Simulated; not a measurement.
# Nd4Cu4S8, PBE: a self-consistent calculation at fixed positions

Program: an electronic-structure code (development build), plane waves with its own PAW datasets. The cell is a known structure type with other elements put in, at an estimated volume. It was generated, and needn't be a real material.

## Input

Lengths are in Å, energies in eV and positions fractional. Keys for the starting density, mixing and convergence are left out.

```yaml
crystal:
  lattice:
    - [6.586512, 0.0, 0.0]
    - [0.0, 7.257196, 0.0]
    - [-1.041857, 0.0, 6.819679]
  atoms:
    - { symbol: Nd, position: [0.80755, 0.05263, 0.19761] }
    - { symbol: Nd, position: [0.19245, 0.55263, 0.30239] }
    - { symbol: Nd, position: [0.19245, 0.94737, 0.80239] }
    - { symbol: Nd, position: [0.80755, 0.44737, 0.69761] }
    - { symbol: Cu, position: [0.4135, 0.1558, 0.4372] }
    - { symbol: Cu, position: [0.5865, 0.6558, 0.0628] }
    - { symbol: Cu, position: [0.5865, 0.8442, 0.5628] }
    - { symbol: Cu, position: [0.4135, 0.3442, 0.9372] }
    - { symbol: S, position: [0.4116, 0.6161, 0.7196] }
    - { symbol: S, position: [0.5884, 0.1161, 0.7804] }
    - { symbol: S, position: [0.5884, 0.3839, 0.2804] }
    - { symbol: S, position: [0.4116, 0.8839, 0.2196] }
    - { symbol: S, position: [0.0832, 0.2279, 0.5008] }
    - { symbol: S, position: [0.9168, 0.7279, 0.9992] }
    - { symbol: S, position: [0.9168, 0.7721, 0.4992] }
    - { symbol: S, position: [0.0832, 0.2721, 0.0008] }
kpoints:
  mp_grid: { grid: [3, 3, 3], shift: [0.5, 0.5, 0.0] }
magnetization:
  spin_polarized: false
scf:
  occupations: { method: gaussian, width: 0.07 }
  lower_state_search: "off"
hamiltonian:
  pseudopotentials: { kind: paw }
  xc: pbe
basis:
  ecutwfc: 420
```

## Result

- Free energy: -63055.1857 eV per cell, -3940.9491 eV per atom (its zero depends on the PAW datasets)
- Energy extrapolated to zero smearing: -63055.0376 eV per cell
- Valence electrons: 180
- k-points at the start of the run: 10
- Spin: not polarised

Electrons near each atom are the smooth valence density's integral over a sphere (radii in Å: Nd 1.40, Cu 1.40, S 1.32). The spheres may overlap, only waves up to 11 Å⁻¹ are summed, and the values aren't ionic charges.

| Atom | Electrons |
|---|---|
| Nd 1 | 11.47 |
| Nd 2 | 11.47 |
| Nd 3 | 11.47 |
| Nd 4 | 11.47 |
| Cu 5 | 18.56 |
| Cu 6 | 18.56 |
| Cu 7 | 18.56 |
| Cu 8 | 18.56 |
| S 9 | 5.39 |
| S 10 | 5.39 |
| S 11 | 5.39 |
| S 12 | 5.39 |
| S 13 | 5.41 |
| S 14 | 5.41 |
| S 15 | 5.41 |
| S 16 | 5.41 |

Long-wave Fourier components of the smooth valence density, as its integral over the cell times exp(-iG·r), in electrons:

| h k l | d, Å | Re | Im |
|---|---|---|---|
| 1 0 0 | 6.511 | -44.2 | 0.00 |
| 0 1 1 | 4.970 | -22.6 | 0.00 |
| 0 1 -1 | 4.970 | -22.6 | 0.00 |
| 1 1 0 | 4.846 | -19.6 | 0.00 |
| 1 -1 0 | 4.846 | 19.6 | 0.00 |
| 1 1 -1 | 4.178 | 12.0 | 0.00 |
| 1 -1 -1 | 4.178 | 12.0 | 0.00 |
| 1 1 1 | 3.756 | 43.2 | 0.00 |
| 1 -1 1 | 3.756 | 43.2 | 0.00 |
| 0 2 0 | 3.629 | -10.3 | 0.00 |
| 0 0 2 | 3.410 | 20.2 | 0.00 |
| 2 0 0 | 3.256 | 17.9 | 0.00 |
| 1 0 -2 | 3.228 | -60.2 | 0.00 |
| 0 2 1 | 3.203 | -26.3 | 0.00 |

This state isn't known to be the ground state.
